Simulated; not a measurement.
# Bi2IBr4Lu, r2SCAN: a self-consistent calculation at fixed positions

Program: an electronic-structure code (development build), plane waves with its own PAW datasets. The cell is a known structure type with other elements put in, then strained and with its atoms displaced. It was generated, and needn't be a real material.

## Input

Lengths are in Å, energies in eV and positions fractional. Keys for the starting density, mixing and convergence are left out.

```yaml
crystal:
  lattice:
    - [4.596634, -0.039789, 0.034711]
    - [-0.039789, 4.626305, 0.00289]
    - [0.085574, 0.007125, 11.265333]
  atoms:
    - { symbol: Bi, position: [0.502074, 0.500418, 0.740512] }
    - { symbol: Bi, position: [0.481138, 0.456559, 0.238135] }
    - { symbol: I, position: [0.992443, 0.987196, 0.493012] }
    - { symbol: Br, position: [0.526011, 0.039949, 0.845727] }
    - { symbol: Br, position: [0.018034, 0.490667, 0.833769] }
    - { symbol: Br, position: [0.521975, 0.977036, 0.146603] }
    - { symbol: Br, position: [0.986292, 0.532649, 0.162698] }
    - { symbol: Lu, position: [0.991135, 0.018461, 0.990596] }
kpoints:
  mp_grid: { grid: [4, 4, 2], shift: [0.5, 0.5, 0.0] }
magnetization:
  spin_polarized: false
scf:
  occupations: { method: fermi_dirac, width: 0.0137 }
  lower_state_search: "off"
hamiltonian:
  pseudopotentials: { kind: paw }
  xc: r2scan
basis:
  ecutwfc: 500
```

## Result

- Free energy: -58261.8315 eV per cell, -7282.7289 eV per atom (its zero depends on the PAW datasets)
- Energy extrapolated to zero smearing: -58261.8284 eV per cell
- Valence electrons: 100
- k-points at the start of the run: 16
- Spin: not polarised

Electrons near each atom are the smooth valence density's integral over a sphere (radii in Å: Bi 1.40, I 1.40, Br 1.40, Lu 1.40). The spheres may overlap, only waves up to 11 Å⁻¹ are summed, and the values aren't ionic charges.

| Atom | Electrons |
|---|---|
| Bi 1 | 13.08 |
| Bi 2 | 13.14 |
| I 3 | 15.04 |
| Br 4 | 6.43 |
| Br 5 | 6.44 |
| Br 6 | 6.45 |
| Br 7 | 6.47 |
| Lu 8 | 22.87 |

Long-wave Fourier components of the smooth valence density, as its integral over the cell times exp(-iG·r), in electrons:

| h k l | d, Å | Re | Im |
|---|---|---|---|
| 0 0 1 | 11.264 | 22.1 | 0.96 |
| 0 0 2 | 5.632 | 4.04 | 0.36 |
| 0 1 0 | 4.626 | 12.1 | -4.08 |
| 1 0 0 | 4.596 | 12.0 | 1.97 |
| 0 1 1 | 4.281 | 7.23 | -3.30 |
| 1 0 1 | 4.278 | 5.51 | 1.66 |
| 0 1 -1 | 4.277 | 7.73 | -3.63 |
| 1 0 -1 | 4.233 | 7.06 | 0.73 |
| 0 0 3 | 3.755 | -8.92 | 0.92 |
| 1 0 2 | 3.587 | 47.5 | 8.04 |
| 0 1 2 | 3.577 | 51.3 | 6.63 |
| 0 1 -2 | 3.572 | 47.2 | -4.35 |
| 1 0 -2 | 3.535 | 46.6 | -3.42 |
| 1 -1 0 | 3.289 | 33.1 | 1.59 |

This state isn't known to be the ground state.
